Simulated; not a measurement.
# Br4Cu4Se4Hg4, a composed functional: a self-consistent calculation at fixed positions

Program: an electronic-structure code (development build), plane waves with its own PAW datasets. The cell is strained, with displaced atoms. It was generated, and needn't be a real material.

## Input

Lengths are in Å, energies in eV and positions fractional. Keys for the starting density, mixing and convergence are left out.

```yaml
crystal:
  lattice:
    - [10.25811, 0.004128, 0.020676]
    - [0.001745, 4.355553, 0.004508]
    - [0.01876, 0.009677, 9.336662]
  atoms:
    - { symbol: Br, position: [0.252241, 0.016949, 0.483531] }
    - { symbol: Br, position: [0.739971, 0.976358, 0.515051] }
    - { symbol: Cu, position: [0.091549, 0.009988, 0.185434] }
    - { symbol: Cu, position: [0.3985, 0.042865, 0.217712] }
    - { symbol: Cu, position: [0.615598, 0.977373, 0.777926] }
    - { symbol: Cu, position: [0.923384, 0.999667, 0.78578] }
    - { symbol: Br, position: [0.218774, 0.002098, 0.018269] }
    - { symbol: Br, position: [0.762226, 0.043713, 0.992071] }
    - { symbol: Se, position: [0.997281, 0.457252, 0.767656] }
    - { symbol: Se, position: [0.497423, 0.521255, 0.798105] }
    - { symbol: Se, position: [0.509841, 0.427399, 0.23104] }
    - { symbol: Se, position: [0.989109, 0.464894, 0.246008] }
    - { symbol: Hg, position: [0.272024, 0.443396, 0.7883] }
    - { symbol: Hg, position: [0.756963, 0.514496, 0.211572] }
    - { symbol: Hg, position: [0.996086, 0.541762, 0.515929] }
    - { symbol: Hg, position: [0.506395, 0.484472, 0.502922] }
kpoints:
  mp_grid: { grid: [2, 4, 2], shift: [0.5, 0.0, 0.0] }
magnetization:
  spin_polarized: false
scf:
  occupations: { method: cold, width: 0.0591 }
  lower_state_search: "off"
hamiltonian:
  pseudopotentials: { kind: paw }
  xc:
    exchange: { pbe: { weight: 1.0, kappa: 0.835, mu: 0.236 } }
    correlation: lda
basis:
  ecutwfc: 420
```

## Result

- Free energy: -115797.0613 eV per cell, -7237.3163 eV per atom (its zero depends on the PAW datasets)
- Energy extrapolated to zero smearing: -115797.0613 eV per cell
- Valence electrons: 248
- k-points at the start of the run: 8
- Spin: not polarised

Electrons near each atom are the smooth valence density's integral over a sphere (radii in Å: Br 1.40, Cu 1.40, Se 1.40, Hg 1.40). The spheres may overlap, only waves up to 11 Å⁻¹ are summed, and the values aren't ionic charges.

| Atom | Electrons |
|---|---|
| Br 1 | 6.05 |
| Br 2 | 6.08 |
| Cu 3 | 18.86 |
| Cu 4 | 18.64 |
| Cu 5 | 18.36 |
| Cu 6 | 18.64 |
| Br 7 | 6.46 |
| Br 8 | 6.17 |
| Se 9 | 15.32 |
| Se 10 | 15.18 |
| Se 11 | 15.37 |
| Se 12 | 15.23 |
| Hg 13 | 18.59 |
| Hg 14 | 18.64 |
| Hg 15 | 18.64 |
| Hg 16 | 18.50 |

Long-wave Fourier components of the smooth valence density, as its integral over the cell times exp(-iG·r), in electrons:

| h k l | d, Å | Re | Im |
|---|---|---|---|
| 1 0 0 | 10.258 | 2.68 | 3.28 |
| 0 0 1 | 9.337 | -2.02 | 2.20 |
| 1 0 1 | 6.919 | -2.79 | -1.71 |
| 1 0 -1 | 6.891 | 6.50 | -4.13 |
| 2 0 0 | 5.129 | 59.0 | 2.67 |
| 0 0 2 | 4.668 | -85.7 | -3.37 |
| 2 0 1 | 4.503 | -24.3 | 1.19 |
| 2 0 -1 | 4.488 | -25.9 | -3.93 |
| 0 1 0 | 4.356 | -27.6 | -16.1 |
| 1 0 2 | 4.255 | -1.80 | -11.4 |
| 1 0 -2 | 4.243 | 3.02 | 6.13 |
| 1 1 0 | 4.010 | -5.36 | 1.17 |
| 1 -1 0 | 4.008 | 15.9 | -8.22 |
| 0 1 1 | 3.950 | 23.4 | -6.32 |

This state isn't known to be the ground state.
